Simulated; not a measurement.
# La2In2Se4O2, r2SCAN: a self-consistent calculation at fixed positions

Program: an electronic-structure code (development build), plane waves with its own PAW datasets. The cell is a known structure type with other elements put in, at an estimated volume, with no exact symmetry. It was generated, and needn't be a real material.

## Input

Lengths are in Å, energies in eV and positions fractional. Keys for the starting density, mixing and convergence are left out.

```yaml
crystal:
  lattice:
    - [4.05754528, -0.08224866, 0.00317436]
    - [-0.08189874, 4.02837945, -0.04260322]
    - [0.00986398, -0.13294721, 12.8487689]
  atoms:
    - { symbol: La, position: [0.268945, 0.222412, 0.091399] }
    - { symbol: La, position: [0.773215, 0.819907, 0.898548] }
    - { symbol: In, position: [0.230904, 0.272346, 0.611339] }
    - { symbol: In, position: [0.788672, 0.772836, 0.409491] }
    - { symbol: Se, position: [0.236543, 0.290654, 0.419221] }
    - { symbol: Se, position: [0.726755, 0.741217, 0.564917] }
    - { symbol: Se, position: [0.232829, 0.266184, 0.798973] }
    - { symbol: Se, position: [0.734012, 0.742688, 0.203913] }
    - { symbol: O, position: [0.774653, 0.24915, 0.000819] }
    - { symbol: O, position: [0.235122, 0.711497, 0.988222] }
kpoints:
  mp_grid: { grid: [5, 5, 2], shift: [0.5, 0.0, 0.0] }
magnetization:
  spin_polarized: false
scf:
  occupations: { method: fermi_dirac }
  lower_state_search: "off"
hamiltonian:
  pseudopotentials: { kind: paw }
  xc: r2scan
basis:
  ecutwfc: 500
```

## Result

- Free energy: -46813.3927 eV per cell, -4681.3393 eV per atom (its zero depends on the PAW datasets)
- Energy extrapolated to zero smearing: -46813.3927 eV per cell
- Valence electrons: 124
- k-points at the start of the run: 26
- Spin: not polarised

Electrons near each atom are the smooth valence density's integral over a sphere (radii in Å: La 1.40, In 1.40, Se 1.40, O 0.95). The spheres may overlap, only waves up to 11 Å⁻¹ are summed, and the values aren't ionic charges.

| Atom | Electrons |
|---|---|
| La 1 | 8.27 |
| La 2 | 8.40 |
| In 3 | 11.51 |
| In 4 | 11.97 |
| Se 5 | 15.22 |
| Se 6 | 15.70 |
| Se 7 | 15.23 |
| Se 8 | 15.09 |
| O 9 | 5.78 |
| O 10 | 5.74 |

Long-wave Fourier components of the smooth valence density, as its integral over the cell times exp(-iG·r), in electrons:

| h k l | d, Å | Re | Im |
|---|---|---|---|
| 0 0 1 | 12.847 | -10.1 | 0.73 |
| 0 0 2 | 6.423 | 17.4 | 2.50 |
| 0 0 3 | 4.282 | -12.1 | -0.56 |
| 1 0 0 | 4.055 | 4.14 | -0.29 |
| 0 1 0 | 4.025 | -3.40 | -0.12 |
| 1 0 1 | 3.868 | 16.9 | 0.26 |
| 1 0 -1 | 3.866 | -17.9 | -3.14 |
| 0 1 -1 | 3.864 | -12.8 | -2.39 |
| 0 1 1 | 3.818 | 21.4 | -2.53 |
| 0 1 -2 | 3.443 | -6.92 | 2.13 |
| 1 0 2 | 3.430 | 9.41 | 8.59 |
| 1 0 -2 | 3.428 | -6.38 | -2.64 |
| 0 1 2 | 3.379 | 6.10 | 3.74 |
| 0 0 4 | 3.212 | -7.14 | 2.34 |

This state isn't known to be the ground state.
